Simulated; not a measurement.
# P8Si4, a composed functional: a self-consistent calculation at fixed positions

Program: an electronic-structure code (development build), plane waves with its own PAW datasets. The cell is strained, with displaced atoms. It was generated, and needn't be a real material.

## Input

Lengths are in Å, energies in eV and positions fractional. Keys for the starting density, mixing and convergence are left out.

```yaml
crystal:
  lattice:
    - [5.553756, 0.017964, 0.030749]
    - [0.017964, 5.737083, 0.008123]
    - [0.030749, 0.008123, 5.677845]
  atoms:
    - { symbol: P, position: [0.383169, 0.398989, 0.406631] }
    - { symbol: P, position: [0.115694, 0.618885, 0.888276] }
    - { symbol: P, position: [0.886086, 0.110956, 0.623648] }
    - { symbol: P, position: [0.61555, 0.862985, 0.094513] }
    - { symbol: P, position: [0.605946, 0.610694, 0.583808] }
    - { symbol: P, position: [0.899303, 0.378749, 0.085735] }
    - { symbol: P, position: [0.127159, 0.895376, 0.400234] }
    - { symbol: P, position: [0.380657, 0.095532, 0.865628] }
    - { symbol: Si, position: [0.005591, 0.981783, 0.001079] }
    - { symbol: Si, position: [0.497595, 0.017267, 0.495353] }
    - { symbol: Si, position: [0.495274, 0.50324, 0.994792] }
    - { symbol: Si, position: [0.99261, 0.507885, 0.513449] }
kpoints:
  mp_grid: { grid: [3, 3, 3], shift: [0.5, 0.5, 0.5] }
magnetization:
  spin_polarized: false
scf:
  occupations: { method: fermi_dirac, width: 0.0613 }
  lower_state_search: "off"
hamiltonian:
  pseudopotentials: { kind: paw }
  xc:
    exchange: { pbe: { weight: 1.0, kappa: 0.802, mu: 0.2305 } }
    correlation: lyp
basis:
  ecutwfc: 420
```

## Result

- Free energy: -8619.6728 eV per cell, -718.3061 eV per atom (its zero depends on the PAW datasets)
- Energy extrapolated to zero smearing: -8619.6563 eV per cell
- Valence electrons: 56
- k-points at the start of the run: 14
- Spin: not polarised

Electrons near each atom are the smooth valence density's integral over a sphere (radii in Å: P 1.39, Si 1.40). The spheres may overlap, only waves up to 11 Å⁻¹ are summed, and the values aren't ionic charges.

| Atom | Electrons |
|---|---|
| P 1 | 5.08 |
| P 2 | 5.08 |
| P 3 | 4.87 |
| P 4 | 4.86 |
| P 5 | 5.09 |
| P 6 | 4.83 |
| P 7 | 4.91 |
| P 8 | 4.89 |
| Si 9 | 3.91 |
| Si 10 | 3.91 |
| Si 11 | 3.72 |
| Si 12 | 3.76 |

Long-wave Fourier components of the smooth valence density, as its integral over the cell times exp(-iG·r), in electrons:

| h k l | d, Å | Re | Im |
|---|---|---|---|
| 0 1 0 | 5.737 | -0.01 | 0.96 |
| 0 0 1 | 5.678 | -0.38 | 1.66 |
| 1 0 0 | 5.553 | -0.02 | -0.84 |
| 0 1 1 | 4.041 | 0.73 | 1.12 |
| 0 1 -1 | 4.030 | -0.43 | 0.09 |
| 1 1 0 | 4.003 | 0.42 | -0.78 |
| 1 0 1 | 3.992 | 1.16 | 0.81 |
| 1 -1 0 | 3.978 | 0.21 | 0.09 |
| 1 0 -1 | 3.949 | 0.89 | 0.15 |
| 1 1 1 | 3.287 | -2.57 | -0.50 |
| 1 -1 1 | 3.267 | -2.11 | 0.03 |
| 1 1 -1 | 3.256 | -1.84 | -0.22 |
| 1 -1 -1 | 3.249 | -2.66 | 1.42 |
| 0 2 0 | 2.869 | 5.95 | -0.09 |

This state isn't known to be the ground state.
